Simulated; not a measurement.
# Cs2Au2Be6, PBEsol: a self-consistent calculation at fixed positions

Program: an electronic-structure code (development build), plane waves with its own PAW datasets. The cell is a known structure type with other elements put in, at an estimated volume. It was generated, and needn't be a real material.

## Input

Lengths are in Å, energies in eV and positions fractional. Keys for the starting density, mixing and convergence are left out.

```yaml
crystal:
  lattice:
    - [0.0, 4.468592, 4.468592]
    - [4.468592, 0.0, 4.468592]
    - [4.468592, 4.468592, 0.0]
  atoms:
    - { symbol: Cs, position: [0.25, 0.25, 0.25] }
    - { symbol: Cs, position: [0.75, 0.75, 0.75] }
    - { symbol: Au, position: [0.5, 0.5, 0.5] }
    - { symbol: Au, position: [0.0, 0.0, 0.0] }
    - { symbol: Be, position: [0.76, 0.24, 0.24] }
    - { symbol: Be, position: [0.24, 0.76, 0.24] }
    - { symbol: Be, position: [0.24, 0.76, 0.76] }
    - { symbol: Be, position: [0.76, 0.24, 0.76] }
    - { symbol: Be, position: [0.24, 0.24, 0.76] }
    - { symbol: Be, position: [0.76, 0.76, 0.24] }
kpoints:
  mp_grid: { grid: [4, 4, 4], shift: [0.0, 0.0, 0.0] }
magnetization:
  spin_polarized: false
scf:
  occupations: { method: fermi_dirac }
  lower_state_search: "off"
hamiltonian:
  pseudopotentials: { kind: paw }
  xc: pbesol
basis:
  ecutwfc: 420
```

## Result

- Free energy: -37722.4058 eV per cell, -3772.2406 eV per atom (its zero depends on the PAW datasets)
- Energy extrapolated to zero smearing: -37722.3942 eV per cell
- Valence electrons: 68
- k-points at the start of the run: 8
- Spin: not polarised

Electrons near each atom are the smooth valence density's integral over a sphere (radii in Å: Cs 1.40, Au 1.40, Be 1.31). The spheres may overlap, only waves up to 11 Å⁻¹ are summed, and the values aren't ionic charges.

| Atom | Electrons |
|---|---|
| Cs 1 | 6.77 |
| Cs 2 | 6.77 |
| Au 3 | 18.15 |
| Au 4 | 18.53 |
| Be 5 | 1.95 |
| Be 6 | 1.95 |
| Be 7 | 1.95 |
| Be 8 | 1.95 |
| Be 9 | 1.95 |
| Be 10 | 1.95 |

Long-wave Fourier components of the smooth valence density, as its integral over the cell times exp(-iG·r), in electrons:

| h k l | d, Å | Re | Im |
|---|---|---|---|
| 0 0 1 | 5.160 | 0.43 | 0.00 |
| 0 1 0 | 5.160 | 0.43 | 0.00 |
| 1 0 0 | 5.160 | 0.43 | 0.00 |
| 1 1 1 | 5.160 | 0.43 | 0.00 |
| 0 1 1 | 4.469 | 22.1 | 0.00 |
| 1 0 1 | 4.469 | 22.1 | 0.00 |
| 1 1 0 | 4.469 | 22.1 | 0.00 |
| 0 1 -1 | 3.160 | 29.9 | 0.00 |
| 1 0 -1 | 3.160 | 29.9 | 0.00 |
| 1 1 2 | 3.160 | 29.9 | 0.00 |
| 1 2 1 | 3.160 | 29.9 | 0.00 |
| 1 -1 0 | 3.160 | 29.9 | 0.00 |
| 2 1 1 | 3.160 | 29.9 | 0.00 |
| 0 0 2 | 2.580 | 13.9 | 0.00 |

This state isn't known to be the ground state.
